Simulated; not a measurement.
# Nd2Si2IrRu, a composed functional: a self-consistent calculation at fixed positions

Program: an electronic-structure code (development build), plane waves with its own PAW datasets. The cell is a crystal's, with a point defect. It was generated, and needn't be a real material.

## Input

Lengths are in Å, energies in eV and positions fractional. Keys for the starting density, mixing and convergence are left out.

```yaml
crystal:
  lattice:
    - [4.271254, 0.001009, -0.001842]
    - [0.001009, 4.31041, 0.008562]
    - [-0.002987, 0.013887, 6.88247]
  atoms:
    - { symbol: Nd, position: [0.243905, 0.257094, 0.690563] }
    - { symbol: Nd, position: [0.755554, 0.746292, 0.331612] }
    - { symbol: Si, position: [0.23095, 0.26441, 0.171905] }
    - { symbol: Si, position: [0.767625, 0.754142, 0.827575] }
    - { symbol: Ir, position: [0.726842, 0.235806, 0.009716] }
    - { symbol: Ru, position: [0.271598, 0.750456, 0.985766] }
kpoints:
  mp_grid: { grid: [4, 4, 3], shift: [0.5, 0.5, 0.5] }
magnetization:
  spin_polarized: false
scf:
  occupations: { method: fermi_dirac }
  lower_state_search: "off"
hamiltonian:
  pseudopotentials: { kind: paw }
  xc:
    exchange: { pbe: { weight: 1.0, kappa: 0.961, mu: 0.1585 } }
    correlation: pbe
basis:
  ecutwfc: 420
```

## Result

- Free energy: -33463.7821 eV per cell, -5577.2970 eV per atom (its zero depends on the PAW datasets)
- Energy extrapolated to zero smearing: -33463.1727 eV per cell
- Valence electrons: 69
- k-points at the start of the run: 24
- Spin: not polarised

Electrons near each atom are the smooth valence density's integral over a sphere (radii in Å: Nd 1.40, Si 1.40, Ir 1.40, Ru 1.40). The spheres may overlap, only waves up to 11 Å⁻¹ are summed, and the values aren't ionic charges.

| Atom | Electrons |
|---|---|
| Nd 1 | 11.58 |
| Nd 2 | 11.51 |
| Si 3 | 3.69 |
| Si 4 | 3.73 |
| Ir 5 | 16.18 |
| Ru 6 | 15.38 |

Long-wave Fourier components of the smooth valence density, as its integral over the cell times exp(-iG·r), in electrons:

| h k l | d, Å | Re | Im |
|---|---|---|---|
| 0 0 1 | 6.882 | 22.5 | 1.08 |
| 0 1 0 | 4.310 | 0.41 | -0.51 |
| 1 0 0 | 4.271 | -2.36 | 0.53 |
| 0 1 1 | 3.660 | 11.1 | -1.51 |
| 0 1 -1 | 3.647 | -8.60 | -1.40 |
| 1 0 -1 | 3.631 | -16.6 | -0.56 |
| 1 0 1 | 3.628 | 9.99 | -0.57 |
| 0 0 2 | 3.441 | 10.2 | 1.92 |
| 1 1 0 | 3.035 | 4.07 | 1.26 |
| 1 -1 0 | 3.033 | -4.40 | 1.05 |
| 1 -1 -1 | 2.779 | -21.6 | 0.60 |
| 1 1 1 | 2.779 | 22.2 | 0.82 |
| 1 1 -1 | 2.775 | 21.9 | 1.01 |
| 1 -1 1 | 2.772 | -22.9 | 0.85 |

This state isn't known to be the ground state.
